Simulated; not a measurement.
# F8Ag2Na2, a composed functional: a self-consistent calculation at fixed positions

Program: an electronic-structure code (development build), plane waves with its own PAW datasets. The cell is a slab in vacuum. It was generated, and needn't be a real material.

## Input

Lengths are in Å, energies in eV and positions fractional. Keys for the starting density, mixing and convergence are left out.

```yaml
crystal:
  lattice:
    - [6.718303, 0.0, 0.0]
    - [2.344794, 5.000927, 0.0]
    - [0.0, 0.0, 12.746948]
  atoms:
    - { symbol: F, position: [0.041461, 0.665763, 0.269543] }
    - { symbol: F, position: [0.088177, 0.14088, 0.329004] }
    - { symbol: F, position: [0.914586, 0.376619, 0.126693] }
    - { symbol: F, position: [0.802666, 0.919235, 0.06078] }
    - { symbol: F, position: [0.657612, 0.485128, 0.340756] }
    - { symbol: F, position: [0.306165, 0.165857, 0.01821] }
    - { symbol: F, position: [0.51747, 0.889123, 0.237147] }
    - { symbol: F, position: [0.471643, 0.458099, 0.168128] }
    - { symbol: Ag, position: [0.159264, 0.450518, 0.155365] }
    - { symbol: Ag, position: [0.41303, 0.723337, 0.328691] }
    - { symbol: Na, position: [0.814413, 0.08193, 0.264347] }
    - { symbol: Na, position: [0.54076, 0.740679, 0.061137] }
kpoints:
  mp_grid: { grid: [3, 4, 1], shift: [0.5, 0.0, 0.0] }
magnetization:
  spin_polarized: false
scf:
  occupations: { method: fermi_dirac }
  lower_state_search: "off"
hamiltonian:
  pseudopotentials: { kind: paw }
  xc:
    exchange: { pbe: { weight: 1.0, kappa: 0.469, mu: 0.26 } }
    correlation: pbe
basis:
  ecutwfc: 420
```

## Result

- Free energy: -24650.8300 eV per cell, -2054.2358 eV per atom (its zero depends on the PAW datasets)
- Energy extrapolated to zero smearing: -24650.7304 eV per cell
- Valence electrons: 112
- k-points at the start of the run: 7
- Spin: not polarised

Electrons near each atom are the smooth valence density's integral over a sphere (radii in Å: F 0.96, Ag 1.40, Na 1.40). The spheres may overlap, only waves up to 11 Å⁻¹ are summed, and the values aren't ionic charges.

| Atom | Electrons |
|---|---|
| F 1 | 6.70 |
| F 2 | 6.58 |
| F 3 | 6.63 |
| F 4 | 6.51 |
| F 5 | 6.93 |
| F 6 | 6.54 |
| F 7 | 6.71 |
| F 8 | 6.63 |
| Ag 9 | 18.31 |
| Ag 10 | 19.20 |
| Na 11 | 8.39 |
| Na 12 | 8.29 |

Long-wave Fourier components of the smooth valence density, as the integral over the cell of the density times exp(-iG·r), in electrons:

| h k l | d, Å | Re | Im |
|---|---|---|---|
| 0 0 1 | 12.747 | 23.3 | -83.4 |
| 0 0 2 | 6.373 | -29.5 | -12.1 |
| 1 0 0 | 6.083 | -8.68 | -9.92 |
| 1 0 1 | 5.490 | -4.64 | 2.01 |
| 1 0 -1 | 5.490 | 9.76 | -6.04 |
| 1 1 0 | 5.057 | -2.90 | -11.9 |
| 0 1 0 | 5.001 | -13.8 | 9.88 |
| 1 1 1 | 4.701 | -29.3 | 6.09 |
| 1 1 -1 | 4.701 | -14.4 | 14.8 |
| 0 1 1 | 4.655 | 5.71 | 7.51 |
| 0 1 -1 | 4.655 | -12.6 | -21.0 |
| 1 0 2 | 4.400 | -4.24 | -6.50 |
| 1 0 -2 | 4.400 | -1.27 | 13.1 |
| 0 0 3 | 4.249 | 16.2 | -1.85 |

This state isn't known to be the ground state.
